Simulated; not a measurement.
# As3Br3Ga, RPBE: a self-consistent calculation at fixed positions

Program: an electronic-structure code (development build), plane waves with its own PAW datasets. The cell is a known structure type with other elements put in, at an estimated volume. It was generated, and needn't be a real material.

## Input

Lengths are in Å, energies in eV and positions fractional. Keys for the starting density, mixing and convergence are left out.

```yaml
crystal:
  lattice:
    - [5.817989, 0.0, 0.0]
    - [0.0, 5.817989, 0.0]
    - [0.0, 0.0, 5.817989]
  atoms:
    - { symbol: As, position: [0.5, 0.5, 0.0] }
    - { symbol: As, position: [0.0, 0.5, 0.5] }
    - { symbol: As, position: [0.5, 0.0, 0.5] }
    - { symbol: Br, position: [0.5, 0.0, 0.0] }
    - { symbol: Br, position: [0.0, 0.5, 0.0] }
    - { symbol: Br, position: [0.0, 0.0, 0.5] }
    - { symbol: Ga, position: [0.5, 0.5, 0.5] }
kpoints:
  mp_grid: { grid: [3, 3, 3], shift: [0.0, 0.0, 0.0] }
magnetization:
  spin_polarized: false
scf:
  occupations: { method: fermi_dirac }
  lower_state_search: "off"
hamiltonian:
  pseudopotentials: { kind: paw }
  xc: rpbe
basis:
  ecutwfc: 420
```

## Result

- Free energy: -26740.7847 eV per cell, -3820.1121 eV per atom (its zero depends on the PAW datasets)
- Energy extrapolated to zero smearing: -26740.6046 eV per cell
- Valence electrons: 79
- k-points at the start of the run: 4
- Spin: not polarised

Electrons near each atom are the smooth valence density's integral over a sphere (radii in Å: As 1.40, Br 1.40, Ga 1.40). The spheres may overlap, only waves up to 11 Å⁻¹ are summed, and the values aren't ionic charges.

| Atom | Electrons |
|---|---|
| As 1 | 13.56 |
| As 2 | 13.56 |
| As 3 | 13.56 |
| Br 4 | 5.94 |
| Br 5 | 5.94 |
| Br 6 | 5.94 |
| Ga 7 | 11.60 |

Long-wave Fourier components of the smooth valence density, as its integral over the cell times exp(-iG·r), in electrons:

| h k l | d, Å | Re | Im |
|---|---|---|---|
| 0 0 1 | 5.818 | -19.1 | 0.00 |
| 0 1 0 | 5.818 | -19.1 | 0.00 |
| 1 0 0 | 5.818 | -19.1 | 0.00 |
| 0 1 1 | 4.114 | -5.56 | 0.00 |
| 0 1 -1 | 4.114 | -5.56 | 0.00 |
| 1 0 1 | 4.114 | -5.56 | 0.00 |
| 1 0 -1 | 4.114 | -5.56 | 0.00 |
| 1 1 0 | 4.114 | -5.56 | 0.00 |
| 1 -1 0 | 4.114 | -5.56 | 0.00 |
| 1 1 1 | 3.359 | 12.2 | 0.00 |
| 1 1 -1 | 3.359 | 12.2 | 0.00 |
| 1 -1 1 | 3.359 | 12.2 | 0.00 |
| 1 -1 -1 | 3.359 | 12.2 | 0.00 |
| 0 0 2 | 2.909 | 46.0 | 0.00 |

This state isn't known to be the ground state.
